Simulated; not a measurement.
# Cu8F4, r2SCAN: a self-consistent calculation at fixed positions

Program: an electronic-structure code (development build), plane waves with its own PAW datasets. The cell is a known structure type with other elements put in, at an estimated volume. It was generated, and needn't be a real material.

## Input

Lengths are in Å, energies in eV and positions fractional. Keys for the starting density, mixing and convergence are left out.

```yaml
crystal:
  lattice:
    - [4.43309227, 0.0, 0.0]
    - [0.0, 4.43309227, 0.0]
    - [0.0, 0.0, 8.86618453]
  atoms:
    - { symbol: Cu, position: [0.25, 0.25, 0.125] }
    - { symbol: Cu, position: [0.25, 0.25, 0.625] }
    - { symbol: Cu, position: [0.25, 0.75, 0.375] }
    - { symbol: Cu, position: [0.25, 0.75, 0.875] }
    - { symbol: Cu, position: [0.75, 0.75, 0.125] }
    - { symbol: Cu, position: [0.75, 0.75, 0.625] }
    - { symbol: Cu, position: [0.75, 0.25, 0.375] }
    - { symbol: Cu, position: [0.75, 0.25, 0.875] }
    - { symbol: F, position: [0.0, 0.0, 0.0] }
    - { symbol: F, position: [0.0, 0.0, 0.5] }
    - { symbol: F, position: [0.5, 0.5, 0.25] }
    - { symbol: F, position: [0.5, 0.5, 0.75] }
kpoints:
  mp_grid: { grid: [4, 4, 2], shift: [0.5, 0.5, 0.0] }
magnetization:
  spin_polarized: false
scf:
  occupations: { method: fermi_dirac }
hamiltonian:
  pseudopotentials: { kind: paw }
  xc: r2scan
basis:
  ecutwfc: 500
```

## Result

- Free energy: -56277.9495 eV per cell, -4689.8291 eV per atom (its zero depends on the PAW datasets)
- Energy extrapolated to zero smearing: -56277.8905 eV per cell
- Valence electrons: 180
- k-points at the start of the run: 6
- Spin: not polarised

Electrons near each atom are the smooth valence density's integral over a sphere (radii in Å: Cu 1.40, F 0.96). The spheres may overlap, only waves up to 11 Å⁻¹ are summed, and the values aren't ionic charges.

| Atom | Electrons |
|---|---|
| Cu 1 | 18.74 |
| Cu 2 | 18.74 |
| Cu 3 | 18.74 |
| Cu 4 | 18.74 |
| Cu 5 | 18.74 |
| Cu 6 | 18.74 |
| Cu 7 | 18.74 |
| Cu 8 | 18.74 |
| F 9 | 6.81 |
| F 10 | 6.81 |
| F 11 | 6.81 |
| F 12 | 6.81 |

Long-wave Fourier components of the smooth valence density, as its integral over the cell times exp(-iG·r), in electrons:

| h k l | d, Å | Re | Im |
|---|---|---|---|
| 1 1 0 | 3.135 | 21.8 | 0.00 |
| 1 -1 0 | 3.135 | 21.8 | 0.00 |
| 0 1 2 | 3.135 | 21.8 | 0.00 |
| 0 1 -2 | 3.135 | 21.8 | 0.00 |
| 1 0 2 | 3.135 | 21.8 | 0.00 |
| 1 0 -2 | 3.135 | 21.8 | 0.00 |
| 1 1 2 | 2.559 | 0.00 | 108 |
| 1 1 -2 | 2.559 | 0.00 | -108 |
| 1 -1 2 | 2.559 | 0.00 | -108 |
| 1 -1 -2 | 2.559 | 0.00 | 108 |
| 0 2 0 | 2.216 | -81.3 | 0.00 |
| 2 0 0 | 2.216 | -81.3 | 0.00 |
| 0 0 4 | 2.216 | -81.3 | 0.00 |
| 1 2 2 | 1.810 | 14.3 | 0.00 |

This state isn't known to be the ground state.
